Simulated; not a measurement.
# La4I2, a composed functional: a self-consistent calculation at fixed positions

Program: an electronic-structure code (development build), plane waves with its own PAW datasets. The cell is a known structure type with other elements put in, at an estimated volume. It was generated, and needn't be a real material.

## Input

Lengths are in Å, energies in eV and positions fractional. Keys for the starting density, mixing and convergence are left out.

```yaml
crystal:
  lattice:
    - [6.227263, 0.0, 0.0]
    - [3.113631, -6.512554, 0.0]
    - [0.0, 0.0, -5.956987]
  atoms:
    - { symbol: La, position: [0.412, 0.176, 0.75] }
    - { symbol: La, position: [0.588, 0.824, 0.25] }
    - { symbol: I, position: [0.0763, 0.8474, 0.75] }
    - { symbol: I, position: [0.9237, 0.1526, 0.25] }
    - { symbol: La, position: [0.757, 0.486, 0.75] }
    - { symbol: La, position: [0.243, 0.514, 0.25] }
kpoints:
  mp_grid: { grid: [3, 3, 3], shift: [0.0, 0.5, 0.0] }
magnetization:
  spin_polarized: false
scf:
  occupations: { method: fermi_dirac }
  lower_state_search: "off"
hamiltonian:
  pseudopotentials: { kind: paw }
  xc: { exchange: r2scan, correlation: pbesol }
basis:
  ecutwfc: 500
```

## Result

- Free energy: -40175.4755 eV per cell, -6695.9126 eV per atom (its zero depends on the PAW datasets)
- Energy extrapolated to zero smearing: -40175.3106 eV per cell
- Valence electrons: 78
- k-points at the start of the run: 8
- Spin: not polarised

Electrons near each atom are the smooth valence density's integral over a sphere (radii in Å: La 1.40, I 1.40). The spheres may overlap, only waves up to 11 Å⁻¹ are summed, and the values aren't ionic charges.

| Atom | Electrons |
|---|---|
| La 1 | 8.22 |
| La 2 | 8.22 |
| I 3 | 15.07 |
| I 4 | 15.07 |
| La 5 | 8.18 |
| La 6 | 8.18 |

Long-wave Fourier components of the smooth valence density, as its integral over the cell times exp(-iG·r), in electrons:

| h k l | d, Å | Re | Im |
|---|---|---|---|
| 0 1 0 | 6.513 | 7.79 | 0.00 |
| 1 0 0 | 5.618 | 12.7 | 0.00 |
| 1 1 0 | 5.618 | 12.7 | 0.00 |
| 0 1 1 | 4.396 | -8.88 | 0.00 |
| 0 1 -1 | 4.396 | 8.88 | 0.00 |
| 1 0 1 | 4.087 | 5.98 | 0.00 |
| 1 0 -1 | 4.087 | -5.98 | 0.00 |
| 1 1 1 | 4.087 | -5.98 | 0.00 |
| 1 1 -1 | 4.087 | 5.98 | 0.00 |
| 1 -1 0 | 3.562 | 2.64 | 0.00 |
| 1 2 0 | 3.562 | 2.64 | 0.00 |
| 0 2 0 | 3.256 | -3.51 | 0.00 |
| 2 1 0 | 3.114 | 37.9 | 0.00 |
| 1 -1 1 | 3.057 | 36.5 | 0.00 |

This state isn't known to be the ground state.
